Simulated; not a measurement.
# Rb2P8Au2, PBE: a self-consistent calculation at fixed positions

Program: an electronic-structure code (development build), plane waves with its own PAW datasets. The cell is a known structure type with other elements put in, then strained and with its atoms displaced. It was generated, and needn't be a real material.

## Input

Lengths are in Å, energies in eV and positions fractional. Keys for the starting density, mixing and convergence are left out.

```yaml
crystal:
  lattice:
    - [0.008038, 6.776862, 0.054233]
    - [6.621207, 0.008038, -0.302825]
    - [3.604952, 3.340454, -6.406825]
  atoms:
    - { symbol: Rb, position: [0.258525, 0.250422, 0.506294] }
    - { symbol: Rb, position: [0.740181, 0.768461, 0.486636] }
    - { symbol: P, position: [0.759291, 0.300174, 0.765283] }
    - { symbol: P, position: [0.267745, 0.45328, 0.756716] }
    - { symbol: P, position: [0.436741, 0.948205, 0.776685] }
    - { symbol: P, position: [0.961419, 0.773139, 0.777955] }
    - { symbol: P, position: [0.735339, 0.555688, 0.213275] }
    - { symbol: P, position: [0.219496, 0.701296, 0.240795] }
    - { symbol: P, position: [0.037832, 0.214748, 0.234016] }
    - { symbol: P, position: [0.553913, 0.074267, 0.225318] }
    - { symbol: Au, position: [0.496292, 0.005165, 0.995788] }
    - { symbol: Au, position: [0.975142, 0.50101, 0.006328] }
kpoints:
  mp_grid: { grid: [3, 3, 3], shift: [0.0, 0.5, 0.0] }
magnetization:
  spin_polarized: false
scf:
  occupations: { method: fermi_dirac }
  lower_state_search: "off"
hamiltonian:
  pseudopotentials: { kind: paw }
  xc: pbe
basis:
  ecutwfc: 420
```

## Result

- Free energy: -38859.9714 eV per cell, -3238.3310 eV per atom (its zero depends on the PAW datasets)
- Energy extrapolated to zero smearing: -38859.7881 eV per cell
- Valence electrons: 96
- k-points at the start of the run: 14
- Spin: not polarised

Electrons near each atom are the smooth valence density's integral over a sphere (radii in Å: Rb 1.40, P 1.39, Au 1.40). The spheres may overlap, only waves up to 11 Å⁻¹ are summed, and the values aren't ionic charges.

| Atom | Electrons |
|---|---|
| Rb 1 | 7.65 |
| Rb 2 | 7.63 |
| P 3 | 4.69 |
| P 4 | 4.22 |
| P 5 | 4.48 |
| P 6 | 5.44 |
| P 7 | 5.00 |
| P 8 | 4.49 |
| P 9 | 4.60 |
| P 10 | 4.29 |
| Au 11 | 18.75 |
| Au 12 | 19.19 |

Long-wave Fourier components of the smooth valence density, as its integral over the cell times exp(-iG·r), in electrons:

| h k l | d, Å | Re | Im |
|---|---|---|---|
| 0 0 1 | 6.262 | 22.9 | -0.51 |
| 0 1 1 | 6.073 | -0.44 | 0.71 |
| 1 0 0 | 6.001 | -0.58 | 2.01 |
| 1 0 1 | 5.919 | 2.27 | 1.46 |
| 0 1 0 | 5.630 | -0.32 | -0.70 |
| 1 1 1 | 4.736 | -24.0 | -2.78 |
| 1 -1 0 | 4.720 | -25.3 | -3.66 |
| 1 -1 -1 | 3.917 | -40.2 | -4.29 |
| 1 1 2 | 3.880 | -39.7 | -1.85 |
| 0 1 2 | 3.684 | -0.62 | 2.63 |
| 1 1 0 | 3.683 | -37.7 | -0.87 |
| 1 -1 1 | 3.637 | -36.5 | -4.51 |
| 1 0 -1 | 3.581 | -1.00 | 3.52 |
| 1 0 2 | 3.529 | -1.38 | 0.57 |

This state isn't known to be the ground state.
